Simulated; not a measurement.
# Cu2La2Se2O2, r2SCAN: a self-consistent calculation at fixed positions

Program: an electronic-structure code (development build), plane waves with its own PAW datasets. The cell is strained, with displaced atoms. It was generated, and needn't be a real material.

## Input

Lengths are in Å, energies in eV and positions fractional. Keys for the starting density, mixing and convergence are left out.

```yaml
crystal:
  lattice:
    - [4.013889, 0.0051, 0.006759]
    - [0.0051, 4.015199, -0.003697]
    - [0.014619, -0.007997, 8.669489]
  atoms:
    - { symbol: Cu, position: [0.227098, 0.760006, 0.493401] }
    - { symbol: Cu, position: [0.735377, 0.2659, 0.494856] }
    - { symbol: La, position: [0.245529, 0.249161, 0.139023] }
    - { symbol: La, position: [0.763238, 0.739446, 0.862916] }
    - { symbol: Se, position: [0.224282, 0.291395, 0.692512] }
    - { symbol: Se, position: [0.724751, 0.721029, 0.337804] }
    - { symbol: O, position: [0.232323, 0.759583, 0.009373] }
    - { symbol: O, position: [0.749739, 0.257701, 0.989937] }
kpoints:
  mp_grid: { grid: [5, 5, 2], shift: [0.5, 0.5, 0.0] }
magnetization:
  spin_polarized: false
scf:
  occupations: { method: fermi_dirac, width: 0.0546 }
  lower_state_search: "off"
hamiltonian:
  pseudopotentials: { kind: paw }
  xc: r2scan
basis:
  ecutwfc: 500
```

## Result

- Free energy: -37897.2584 eV per cell, -4737.1573 eV per atom (its zero depends on the PAW datasets)
- Energy extrapolated to zero smearing: -37897.2584 eV per cell
- Valence electrons: 104
- k-points at the start of the run: 26
- Spin: not polarised

Electrons near each atom are the smooth valence density's integral over a sphere (radii in Å: Cu 1.40, La 1.40, Se 1.40, O 0.95). The spheres may overlap, only waves up to 11 Å⁻¹ are summed, and the values aren't ionic charges.

| Atom | Electrons |
|---|---|
| Cu 1 | 18.49 |
| Cu 2 | 18.53 |
| La 3 | 8.33 |
| La 4 | 8.38 |
| Se 5 | 15.22 |
| Se 6 | 15.30 |
| O 7 | 5.79 |
| O 8 | 5.79 |

Long-wave Fourier components of the smooth valence density, as its integral over the cell times exp(-iG·r), in electrons:

| h k l | d, Å | Re | Im |
|---|---|---|---|
| 0 0 1 | 8.669 | -25.9 | -0.09 |
| 0 0 2 | 4.335 | 25.8 | 5.58 |
| 0 1 0 | 4.015 | -6.53 | 0.24 |
| 1 0 0 | 4.014 | 2.13 | 0.10 |
| 1 0 1 | 3.647 | 13.1 | 1.59 |
| 0 1 -1 | 3.646 | -11.2 | -0.71 |
| 0 1 1 | 3.641 | 16.6 | -3.47 |
| 1 0 -1 | 3.638 | -12.2 | -5.70 |
| 1 0 2 | 2.950 | -24.5 | 0.99 |
| 0 1 -2 | 2.948 | 25.8 | 3.41 |
| 0 1 2 | 2.943 | -20.7 | 2.90 |
| 1 0 -2 | 2.940 | 25.7 | 5.83 |
| 0 0 3 | 2.890 | -6.22 | -8.96 |
| 1 1 0 | 2.842 | 9.56 | -1.50 |

This state isn't known to be the ground state.
